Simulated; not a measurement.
# Cr2P2, r2SCAN: a self-consistent calculation at fixed positions

Program: an electronic-structure code (development build), plane waves with its own PAW datasets. The cell is a known structure type with other elements put in, at an estimated volume. It was generated, and needn't be a real material.

## Input

Lengths are in Å, energies in eV and positions fractional. Keys for the starting density, mixing and convergence are left out.

```yaml
crystal:
  lattice:
    - [2.52629065, 2.52629065, 0.0]
    - [-2.52629065, 2.52629065, 0.0]
    - [0.0, 0.0, 5.05258131]
  atoms:
    - { symbol: Cr, position: [0.0, 0.0, 0.0], spin: 3.0 }
    - { symbol: Cr, position: [0.5, 0.5, 0.5], spin: 3.0 }
    - { symbol: P, position: [0.0, 0.0, 0.5] }
    - { symbol: P, position: [0.5, 0.5, 0.0] }
kpoints:
  mp_grid: { grid: [5, 5, 4], shift: [0.5, 0.5, 0.5] }
magnetization:
  spin_polarized: true
scf:
  occupations: { method: fermi_dirac, width: 0.0314 }
hamiltonian:
  pseudopotentials: { kind: paw }
  xc: r2scan
basis:
  ecutwfc: 500
```

## Result

- Free energy: -8285.2951 eV per cell, -2071.3238 eV per atom (its zero depends on the PAW datasets)
- Energy extrapolated to zero smearing: -8285.2917 eV per cell
- Valence electrons: 38
- k-points at the start of the run: 12
- Spin: collinear
- Total spin moment of the cell: about 6.0 μB

Electrons near each atom are the smooth valence density's integral over a sphere (radii in Å: Cr 1.40, P 1.39). The spheres may overlap, only waves up to 11 Å⁻¹ are summed, and the values aren't ionic charges. The spin moments are the program's own, from other spheres that don't overlap.

| Atom | Electrons | Spin moment, μB |
|---|---|---|
| Cr 1 | 13.21 | 2.99 |
| Cr 2 | 13.21 | 2.99 |
| P 3 | 4.69 | -0.21 |
| P 4 | 4.69 | -0.21 |

Long-wave Fourier components of the smooth valence density, as the integral over the cell of the density times exp(-iG·r), in electrons:

| h k l | d, Å | Re | Im |
|---|---|---|---|
| 0 1 1 | 2.917 | 15.0 | 0.00 |
| 0 1 -1 | 2.917 | 15.0 | 0.00 |
| 1 0 1 | 2.917 | 15.0 | 0.00 |
| 1 0 -1 | 2.917 | 15.0 | 0.00 |
| 0 0 2 | 2.526 | 18.7 | 0.00 |
| 1 1 0 | 2.526 | 18.7 | 0.00 |
| 1 -1 0 | 2.526 | 18.7 | 0.00 |
| 1 1 2 | 1.786 | 11.7 | 0.00 |
| 1 1 -2 | 1.786 | 11.7 | 0.00 |
| 1 -1 2 | 1.786 | 11.7 | 0.00 |
| 1 -1 -2 | 1.786 | 11.7 | 0.00 |
| 0 2 0 | 1.786 | 11.7 | 0.00 |
| 2 0 0 | 1.786 | 11.7 | 0.00 |
| 0 1 3 | 1.523 | 9.71 | 0.00 |

This state isn't known to be the ground state.
